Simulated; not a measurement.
# AuTb2N4In6, r2SCAN: a self-consistent calculation at fixed positions

Program: an electronic-structure code (development build), plane waves with its own PAW datasets. The cell is a known structure type with other elements put in, at an estimated volume. It was generated, and needn't be a real material.

## Input

Lengths are in Å, energies in eV and positions fractional. Keys for the starting density, mixing and convergence are left out.

```yaml
crystal:
  lattice:
    - [2.18961, 3.792515, 0.0]
    - [-2.18961, 3.792515, 0.0]
    - [0.0, -2.528343, 17.603967]
  atoms:
    - { symbol: Au, position: [0.0, 0.0, 0.0] }
    - { symbol: Tb, position: [0.43416, 0.43426, 0.30258] }
    - { symbol: Tb, position: [0.56584, 0.56574, 0.69742] }
    - { symbol: "N", position: [0.13521, 0.13521, 0.40563] }
    - { symbol: "N", position: [0.86479, 0.86479, 0.59437] }
    - { symbol: In, position: [0.68281, 0.68271, 0.04833] }
    - { symbol: In, position: [0.31719, 0.31729, 0.95167] }
    - { symbol: In, position: [0.81467, 0.81457, 0.44391] }
    - { symbol: In, position: [0.18533, 0.18543, 0.55609] }
    - { symbol: "N", position: [0.73393, 0.73383, 0.20169] }
    - { symbol: "N", position: [0.26607, 0.26617, 0.79831] }
    - { symbol: In, position: [0.05152, 0.05152, 0.15456] }
    - { symbol: In, position: [0.94848, 0.94848, 0.84544] }
kpoints:
  mp_grid: { grid: [5, 5, 1], shift: [0.0, 0.0, 0.0] }
magnetization:
  spin_polarized: false
scf:
  occupations: { method: fermi_dirac }
  lower_state_search: standard
hamiltonian:
  pseudopotentials: { kind: paw }
  xc: r2scan
basis:
  ecutwfc: 500
```

## Result

- Free energy: -68272.3556 eV per cell, -5251.7197 eV per atom (its zero depends on the PAW datasets)
- Energy extrapolated to zero smearing: -68272.1017 eV per cell
- Valence electrons: 155
- k-points at the start of the run: 13
- Spin: not polarised

Electrons near each atom are the smooth valence density's integral over a sphere (radii in Å: Au 1.40, Tb 1.40, N 1.02, In 1.40). The spheres may overlap, only waves up to 11 Å⁻¹ are summed, and the values aren't ionic charges.

| Atom | Electrons |
|---|---|
| Au 1 | 18.27 |
| Tb 2 | 16.59 |
| Tb 3 | 16.59 |
| N 4 | 4.45 |
| N 5 | 4.45 |
| In 6 | 11.60 |
| In 7 | 11.60 |
| In 8 | 11.28 |
| In 9 | 11.28 |
| N 10 | 4.43 |
| N 11 | 4.43 |
| In 12 | 11.36 |
| In 13 | 11.36 |

Long-wave Fourier components of the smooth valence density, as its integral over the cell times exp(-iG·r), in electrons:

| h k l | d, Å | Re | Im |
|---|---|---|---|
| 0 0 1 | 17.604 | 16.1 | 0.00 |
| 0 0 2 | 8.802 | 15.1 | 0.00 |
| 0 0 3 | 5.868 | 19.5 | 0.00 |
| 0 0 4 | 4.401 | 14.6 | 0.00 |
| 0 1 0 | 3.783 | 10.5 | 0.00 |
| 1 0 0 | 3.783 | 10.6 | 0.00 |
| 1 1 -1 | 3.783 | 10.6 | 0.00 |
| 0 1 -1 | 3.754 | 13.2 | 0.00 |
| 1 0 -1 | 3.754 | 13.2 | 0.00 |
| 1 1 0 | 3.754 | 13.2 | 0.00 |
| 0 1 1 | 3.645 | 12.8 | 0.00 |
| 1 1 -2 | 3.645 | 12.8 | 0.00 |
| 1 0 1 | 3.645 | 12.8 | 0.00 |
| 0 1 -2 | 3.569 | 18.4 | 0.00 |

This state isn't known to be the ground state.
